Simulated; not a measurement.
# O2Cd2Br6, a composed functional: a self-consistent calculation at fixed positions

Program: an electronic-structure code (development build), plane waves with its own PAW datasets. The cell is a known structure type with other elements put in, then strained and with its atoms displaced. It was generated, and needn't be a real material.

## Input

Lengths are in Å, energies in eV and positions fractional. Keys for the starting density, mixing and convergence are left out.

```yaml
crystal:
  lattice:
    - [-0.023978, 3.878081, 0.015473]
    - [8.507357, -1.991416, 0.009963]
    - [3.747074, -0.057382, -8.545328]
  atoms:
    - { symbol: O, position: [0.711578, 0.461463, 0.57374] }
    - { symbol: O, position: [0.262328, 0.519651, 0.431519] }
    - { symbol: Cd, position: [0.193628, 0.391461, 0.689969] }
    - { symbol: Cd, position: [0.837224, 0.60569, 0.306028] }
    - { symbol: Br, position: [0.289867, 0.63698, 0.75934] }
    - { symbol: Br, position: [0.662942, 0.33258, 0.255688] }
    - { symbol: Br, position: [0.592918, 0.237676, 0.93562] }
    - { symbol: Br, position: [0.406532, 0.769821, 0.066882] }
    - { symbol: Br, position: [0.029986, 0.095974, 0.639224] }
    - { symbol: Br, position: [0.953894, 0.897309, 0.352006] }
kpoints:
  mp_grid: { grid: [3, 2, 1], shift: [0, 0, 0] }
magnetization:
  spin_polarized: false
scf:
  occupations: { method: fermi_dirac, width: 0.0131 }
hamiltonian:
  pseudopotentials: { kind: paw }
  xc:
    exchange: pbe
    correlation: pbe
    exx: { coeff: 0.48, omega: 0.325 }
basis:
  ecutwfc: 420
```

## Result

The hybrid ran on the mesh above. Its free energy and density were then corrected to a 5×3×2 mesh, by adding the change that a PBE run showed between the two meshes.

- Free energy: -34365.9654 eV per cell, -3436.5965 eV per atom (its zero depends on the PAW datasets)
- Valence electrons: 94
- k-points at the start of the run: 4
- Spin: not polarised

Electrons near each atom are the smooth valence density's integral over a sphere (radii in Å: O 0.95, Cd 1.40, Br 1.40). The spheres may overlap, only waves up to 11 Å⁻¹ are summed, and the values aren't ionic charges.

| Atom | Electrons |
|---|---|
| O 1 | 5.43 |
| O 2 | 5.44 |
| Cd 3 | 18.83 |
| Cd 4 | 18.72 |
| Br 5 | 5.96 |
| Br 6 | 5.86 |
| Br 7 | 5.86 |
| Br 8 | 5.87 |
| Br 9 | 5.86 |
| Br 10 | 5.87 |

Long-wave Fourier components of the smooth valence density, as its integral over the cell times exp(-iG·r), in electrons:

| h k l | d, Å | Re | Im |
|---|---|---|---|
| 0 0 1 | 8.553 | -20.1 | -0.28 |
| 0 1 0 | 7.787 | -36.1 | -1.40 |
| 0 1 1 | 7.420 | 38.1 | 0.44 |
| 0 1 -1 | 4.870 | -6.12 | 1.96 |
| 0 1 2 | 4.604 | 3.19 | -0.94 |
| 0 0 2 | 4.277 | -22.3 | -0.21 |
| 0 2 1 | 4.240 | -35.8 | -0.07 |
| 0 2 0 | 3.894 | 8.20 | 1.15 |
| 1 -1 0 | 3.770 | 4.65 | -0.80 |
| 1 0 0 | 3.756 | 9.68 | -1.51 |
| 0 2 2 | 3.710 | 13.9 | 1.16 |
| 1 -1 -1 | 3.591 | 18.1 | -2.69 |
| 1 0 1 | 3.557 | 13.8 | -1.49 |
| 1 0 -1 | 3.332 | -37.5 | 2.31 |

This state isn't known to be the ground state.
